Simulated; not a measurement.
# Bi2Ir2Te, PBE: a self-consistent calculation at fixed positions

Program: an electronic-structure code (development build), plane waves with its own PAW datasets. The cell is a known structure type with other elements put in, at an estimated volume. It was generated, and needn't be a real material.

## Input

Lengths are in Å, energies in eV and positions fractional. Keys for the starting density, mixing and convergence are left out.

```yaml
crystal:
  lattice:
    - [3.996753, 0.0, 0.0]
    - [-1.998377, 3.461295, 0.0]
    - [-1.998377, 1.153765, 9.279891]
  atoms:
    - { symbol: Bi, position: [0.39806, 0.60194, 0.19418] }
    - { symbol: Bi, position: [0.60194, 0.39806, 0.80582] }
    - { symbol: Ir, position: [0.2116, 0.7884, 0.6348] }
    - { symbol: Ir, position: [0.7884, 0.2116, 0.3652] }
    - { symbol: Te, position: [0.0, 0.0, 0.0] }
kpoints:
  mp_grid: { grid: [5, 5, 2], shift: [0.5, 0.5, 0.5] }
magnetization:
  spin_polarized: false
scf:
  occupations: { method: fermi_dirac }
  lower_state_search: "off"
hamiltonian:
  pseudopotentials: { kind: paw }
  xc: pbe
basis:
  ecutwfc: 420
```

## Result

- Free energy: -55638.0765 eV per cell, -11127.6153 eV per atom (its zero depends on the PAW datasets)
- Energy extrapolated to zero smearing: -55637.9754 eV per cell
- Valence electrons: 80
- k-points at the start of the run: 15
- Spin: not polarised

Electrons near each atom are the smooth valence density's integral over a sphere (radii in Å: Bi 1.40, Ir 1.40, Te 1.40). The spheres may overlap, only waves up to 11 Å⁻¹ are summed, and the values aren't ionic charges.

| Atom | Electrons |
|---|---|
| Bi 1 | 12.93 |
| Bi 2 | 12.93 |
| Ir 3 | 15.64 |
| Ir 4 | 15.64 |
| Te 5 | 14.30 |

Long-wave Fourier components of the smooth valence density, as its integral over the cell times exp(-iG·r), in electrons:

| h k l | d, Å | Re | Im |
|---|---|---|---|
| 0 0 1 | 9.280 | 3.17 | 0.00 |
| 0 0 2 | 4.640 | -7.98 | 0.00 |
| 0 1 0 | 3.435 | 1.41 | 0.00 |
| 1 0 0 | 3.435 | 1.41 | 0.00 |
| 1 -1 -1 | 3.435 | 1.42 | 0.00 |
| 0 1 1 | 3.359 | -4.20 | 0.00 |
| 1 0 -1 | 3.359 | -4.20 | 0.00 |
| 1 -1 0 | 3.359 | -4.21 | 0.00 |
| 0 1 -1 | 3.099 | 7.85 | 0.00 |
| 1 0 1 | 3.099 | 7.85 | 0.00 |
| 1 -1 -2 | 3.099 | 7.84 | 0.00 |
| 0 0 3 | 3.093 | 12.6 | 0.00 |
| 0 1 2 | 2.940 | 42.6 | 0.00 |
| 1 0 -2 | 2.940 | 42.6 | 0.00 |

This state isn't known to be the ground state.
